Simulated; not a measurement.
# Co4Ta2Ga2, PBE: a self-consistent calculation at fixed positions

Program: an electronic-structure code (development build), plane waves with its own PAW datasets. The cell is strained, with displaced atoms. It was generated, and needn't be a real material.

## Input

Lengths are in Å, energies in eV and positions fractional. Keys for the starting density, mixing and convergence are left out.

```yaml
crystal:
  lattice:
    - [-3.098522, -0.071962, 2.946919]
    - [3.157467, -0.109699, 3.005864]
    - [-0.037737, 6.140841, -0.181661]
  atoms:
    - { symbol: Co, position: [0.01056, 0.499022, 0.236592] }
    - { symbol: Co, position: [0.510694, 0.991673, 0.748256] }
    - { symbol: Co, position: [0.999413, 0.481541, 0.748665] }
    - { symbol: Co, position: [0.50885, 0.000994, 0.251461] }
    - { symbol: Ta, position: [0.007152, 0.97064, 0.501519] }
    - { symbol: Ta, position: [0.500884, 0.511382, 0.011843] }
    - { symbol: Ga, position: [0.005209, 0.976278, 0.000447] }
    - { symbol: Ga, position: [0.521259, 0.50301, 0.511768] }
kpoints:
  mp_grid: { grid: [4, 4, 3], shift: [0.5, 0.5, 0.0] }
magnetization:
  spin_polarized: false
scf:
  occupations: { method: fermi_dirac }
  lower_state_search: "off"
hamiltonian:
  pseudopotentials: { kind: paw }
  xc: pbe
basis:
  ecutwfc: 420
```

## Result

- Free energy: -47936.9872 eV per cell, -5992.1234 eV per atom (its zero depends on the PAW datasets)
- Energy extrapolated to zero smearing: -47936.8387 eV per cell
- Valence electrons: 120
- k-points at the start of the run: 24
- Spin: not polarised

Electrons near each atom are the smooth valence density's integral over a sphere (radii in Å: Co 1.39, Ta 1.40, Ga 1.40). The spheres may overlap, only waves up to 11 Å⁻¹ are summed, and the values aren't ionic charges.

| Atom | Electrons |
|---|---|
| Co 1 | 16.89 |
| Co 2 | 16.84 |
| Co 3 | 16.83 |
| Co 4 | 16.86 |
| Ta 5 | 11.19 |
| Ta 6 | 11.22 |
| Ga 7 | 12.28 |
| Ga 8 | 12.25 |

Long-wave Fourier components of the smooth valence density, as the integral over the cell of the density times exp(-iG·r), in electrons:

| h k l | d, Å | Re | Im |
|---|---|---|---|
| 0 0 1 | 6.132 | 0.88 | 0.19 |
| 0 1 0 | 4.350 | -0.18 | 3.03 |
| 1 0 0 | 4.269 | 0.10 | 1.60 |
| 0 1 -1 | 3.638 | 2.06 | 0.47 |
| 1 0 -1 | 3.563 | 6.63 | -1.35 |
| 0 1 1 | 3.464 | 3.80 | 0.33 |
| 1 0 1 | 3.447 | 4.40 | -1.34 |
| 1 -1 0 | 3.127 | -19.5 | 0.71 |
| 0 0 2 | 3.066 | -19.3 | -4.99 |
| 1 1 0 | 2.972 | -19.5 | 0.30 |
| 1 -1 1 | 2.799 | -1.84 | 1.53 |
| 1 -1 -1 | 2.773 | 0.62 | 0.90 |
| 1 1 -1 | 2.740 | -3.37 | 0.88 |
| 1 1 1 | 2.614 | 2.17 | 1.36 |

This state isn't known to be the ground state. Spin polarisation was switched off, and a magnetic state may lie much lower.
